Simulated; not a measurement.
# Cu2O2, r2SCAN: a self-consistent calculation at fixed positions

Program: an electronic-structure code (development build), plane waves with its own PAW datasets. The cell is a known structure type with other elements put in, at an estimated volume. It was generated, and needn't be a real material.

## Input

Lengths are in Å, energies in eV and positions fractional. Keys for the starting density, mixing and convergence are left out.

```yaml
crystal:
  lattice:
    - [2.14674046, 2.14674046, 0.0]
    - [-2.14674046, 2.14674046, 0.0]
    - [0.0, 0.0, 4.29348093]
  atoms:
    - { symbol: Cu, position: [0.0, 0.0, 0.0], spin: 1.0 }
    - { symbol: Cu, position: [0.5, 0.5, 0.5], spin: 1.0 }
    - { symbol: O, position: [0.0, 0.0, 0.5] }
    - { symbol: O, position: [0.5, 0.5, 0.0] }
kpoints:
  mp_grid: { grid: [6, 6, 4], shift: [0.0, 0.0, 0.5] }
magnetization:
  spin_polarized: true
scf:
  occupations: { method: fermi_dirac }
hamiltonian:
  pseudopotentials: { kind: paw }
  xc: r2scan
basis:
  ecutwfc: 500
```

## Result

- Free energy: -14396.7185 eV per cell, -3599.1796 eV per atom (its zero depends on the PAW datasets)
- Energy extrapolated to zero smearing: -14396.6820 eV per cell
- Valence electrons: 50
- k-points at the start of the run: 20
- Spin: collinear
- Total spin moment of the cell: about 1.9 μB

Electrons near each atom are the smooth valence density's integral over a sphere (radii in Å: Cu 1.40, O 0.95). The spheres may overlap, only waves up to 11 Å⁻¹ are summed, and the values aren't ionic charges. The spin moments are the program's own, from other spheres that don't overlap.

| Atom | Electrons | Spin moment, μB |
|---|---|---|
| Cu 1 | 18.56 | 0.61 |
| Cu 2 | 18.56 | 0.61 |
| O 3 | 5.70 | 0.34 |
| O 4 | 5.70 | 0.34 |

Long-wave Fourier components of the smooth valence density, as its integral over the cell times exp(-iG·r), in electrons:

| h k l | d, Å | Re | Im |
|---|---|---|---|
| 0 1 1 | 2.479 | 18.6 | 0.00 |
| 0 1 -1 | 2.479 | 18.6 | 0.00 |
| 1 0 1 | 2.479 | 18.6 | 0.00 |
| 1 0 -1 | 2.479 | 18.6 | 0.00 |
| 0 0 2 | 2.147 | 30.6 | 0.00 |
| 1 1 0 | 2.147 | 30.6 | 0.00 |
| 1 -1 0 | 2.147 | 30.6 | 0.00 |
| 1 1 2 | 1.518 | 21.2 | 0.00 |
| 1 1 -2 | 1.518 | 21.2 | 0.00 |
| 1 -1 2 | 1.518 | 21.2 | 0.00 |
| 1 -1 -2 | 1.518 | 21.2 | 0.00 |
| 0 2 0 | 1.518 | 21.2 | 0.00 |
| 2 0 0 | 1.518 | 21.2 | 0.00 |
| 0 1 3 | 1.294 | 11.8 | 0.00 |

This state isn't known to be the ground state.
